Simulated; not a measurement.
# EuRhGe3, PBE: a self-consistent calculation at fixed positions

Program: an electronic-structure code (development build), plane waves with its own PAW datasets. The cell is a known structure type with other elements put in, then strained and with its atoms displaced. It was generated, and needn't be a real material.

## Input

Lengths are in Å, energies in eV and positions fractional. Keys for the starting density, mixing and convergence are left out.

```yaml
crystal:
  lattice:
    - [0.124768, 4.263185, -0.007468]
    - [4.495382, 0.124768, 0.01899]
    - [2.288668, 2.202395, -5.279328]
  atoms:
    - { symbol: Eu, position: [0.976085, 0.006215, 0.024268] }
    - { symbol: Rh, position: [0.635989, 0.712704, 0.680908] }
    - { symbol: Ge, position: [0.488631, 0.375831, 0.141188] }
    - { symbol: Ge, position: [0.780534, 0.275276, 0.449185] }
    - { symbol: Ge, position: [0.28235, 0.726435, 0.497173] }
kpoints:
  mp_grid: { grid: [5, 4, 4], shift: [0.0, 0.0, 0.5] }
magnetization:
  spin_polarized: false
scf:
  occupations: { method: fermi_dirac, width: 0.0583 }
  lower_state_search: "off"
hamiltonian:
  pseudopotentials: { kind: paw }
  xc: pbe
basis:
  ecutwfc: 420
```

## Result

- Free energy: -28049.5789 eV per cell, -5609.9158 eV per atom (its zero depends on the PAW datasets)
- Energy extrapolated to zero smearing: -28049.4447 eV per cell
- Valence electrons: 76
- k-points at the start of the run: 40
- Spin: not polarised

Electrons near each atom are the smooth valence density's integral over a sphere (radii in Å: Eu 1.40, Rh 1.40, Ge 1.40). The spheres may overlap, only waves up to 11 Å⁻¹ are summed, and the values aren't ionic charges.

| Atom | Electrons |
|---|---|
| Eu 1 | 14.80 |
| Rh 2 | 16.57 |
| Ge 3 | 13.07 |
| Ge 4 | 13.03 |
| Ge 5 | 13.19 |

Long-wave Fourier components of the smooth valence density, as its integral over the cell times exp(-iG·r), in electrons:

| h k l | d, Å | Re | Im |
|---|---|---|---|
| 0 0 1 | 5.285 | -8.58 | -2.36 |
| 0 1 0 | 4.145 | -2.35 | 4.51 |
| 0 1 1 | 4.120 | -9.64 | -9.34 |
| 1 0 1 | 3.955 | 2.39 | -3.91 |
| 1 0 0 | 3.945 | -8.02 | 10.8 |
| 1 1 1 | 3.181 | 11.2 | -2.15 |
| 1 -1 0 | 3.005 | 7.41 | 4.20 |
| 0 1 -1 | 2.783 | 25.1 | -11.2 |
| 0 1 2 | 2.760 | 14.7 | 1.06 |
| 1 1 0 | 2.729 | 26.7 | -3.76 |
| 1 1 2 | 2.722 | 29.5 | 2.91 |
| 1 0 2 | 2.720 | 14.2 | 7.14 |
| 1 0 -1 | 2.710 | 9.95 | -1.15 |
| 0 0 2 | 2.643 | 16.2 | -13.0 |

This state isn't known to be the ground state.
